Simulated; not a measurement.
# V4Ca2O8, PBE +U: a self-consistent calculation at fixed positions

Program: an electronic-structure code (development build), plane waves with its own PAW datasets. The cell is a known structure type with other elements put in, at an estimated volume. It was generated, and needn't be a real material.

## Input

Lengths are in Å, energies in eV and positions fractional. Keys for the starting density, mixing and convergence are left out.

```yaml
crystal:
  lattice:
    - [0.0, 0.0, 3.08445812]
    - [0.0, -9.81203768, 0.0]
    - [4.7835647, 0.0, 1.54222906]
  atoms:
    - { symbol: V, position: [0.874, 0.935, 0.252], spin: 2.0 }
    - { symbol: V, position: [0.126, 0.065, 0.748], spin: -2.0 }
    - { symbol: V, position: [0.874, 0.565, 0.252], spin: 2.0 }
    - { symbol: V, position: [0.126, 0.435, 0.748], spin: -2.0 }
    - { symbol: Ca, position: [0.616, 0.75, 0.768] }
    - { symbol: Ca, position: [0.384, 0.25, 0.232] }
    - { symbol: O, position: [0.5, 0.0, 0.0] }
    - { symbol: O, position: [0.5, 0.5, 0.0] }
    - { symbol: O, position: [0.94, 0.75, 0.12] }
    - { symbol: O, position: [0.06, 0.25, 0.88] }
    - { symbol: O, position: [0.764, 0.1, 0.472] }
    - { symbol: O, position: [0.236, 0.9, 0.528] }
    - { symbol: O, position: [0.764, 0.4, 0.472] }
    - { symbol: O, position: [0.236, 0.6, 0.528] }
kpoints:
  mp_grid: { grid: [6, 2, 4], shift: [0.0, 0.0, 0.0] }
magnetization:
  spin_polarized: true
scf:
  occupations: { method: fermi_dirac, width: 0.1095 }
hamiltonian:
  pseudopotentials: { kind: paw }
  xc: pbe
  hubbard:
    projectors: all-electron-ortho-atomic
    sites: [{ species: V, l: d, u_eff: 1.71 }]
total_charge: 1
basis:
  ecutwfc: 420
```

## Result

- Free energy: -19845.1818 eV per cell, -1417.5130 eV per atom (its zero depends on the PAW datasets)
- Energy extrapolated to zero smearing: -19845.0871 eV per cell
- Valence electrons: 119
- k-points at the start of the run: 28 (the crystal's symmetry wasn't imposed)
- Spin: collinear
- Total spin moment of the cell: about 0.1 μB

Electrons near each atom are the smooth valence density's integral over a sphere (radii in Å: V 1.40, Ca 1.40, O 0.95). The spheres may overlap, only waves up to 11 Å⁻¹ are summed, and the values aren't ionic charges. The spin moments are the program's own, from other spheres that don't overlap.

| Atom | Electrons | Spin moment, μB |
|---|---|---|
| V 1 | 12.85 | 1.28 |
| V 2 | 12.84 | -1.23 |
| V 3 | 12.85 | 1.28 |
| V 4 | 12.84 | -1.23 |
| Ca 5 | 8.66 | 0.00 |
| Ca 6 | 8.66 | 0.00 |
| O 7 | 5.74 | 0.00 |
| O 8 | 5.74 | 0.00 |
| O 9 | 5.74 | -0.09 |
| O 10 | 5.74 | 0.08 |
| O 11 | 5.75 | -0.01 |
| O 12 | 5.75 | 0.01 |
| O 13 | 5.75 | -0.01 |
| O 14 | 5.75 | 0.01 |

Long-wave Fourier components of the smooth valence density, as its integral over the cell times exp(-iG·r), in electrons:

| h k l | d, Å | Re | Im |
|---|---|---|---|
| 0 2 0 | 4.906 | 20.2 | 0.00 |
| 0 0 1 | 4.784 | -1.49 | -0.02 |
| 0 1 1 | 4.300 | 6.69 | 0.01 |
| 0 1 -1 | 4.300 | -6.69 | 0.01 |
| 0 2 1 | 3.425 | -5.00 | -0.01 |
| 0 2 -1 | 3.425 | -5.00 | 0.01 |
| 1 0 0 | 2.936 | 15.5 | -0.01 |
| 1 0 1 | 2.936 | 15.5 | 0.01 |
| 1 1 0 | 2.812 | -9.01 | -0.05 |
| 1 1 1 | 2.812 | 9.01 | -0.05 |
| 1 -1 0 | 2.812 | 9.01 | -0.05 |
| 1 -1 1 | 2.812 | -9.01 | -0.05 |
| 0 3 1 | 2.700 | 30.3 | 0.00 |
| 0 3 -1 | 2.700 | -30.3 | 0.00 |

This state isn't known to be the ground state.
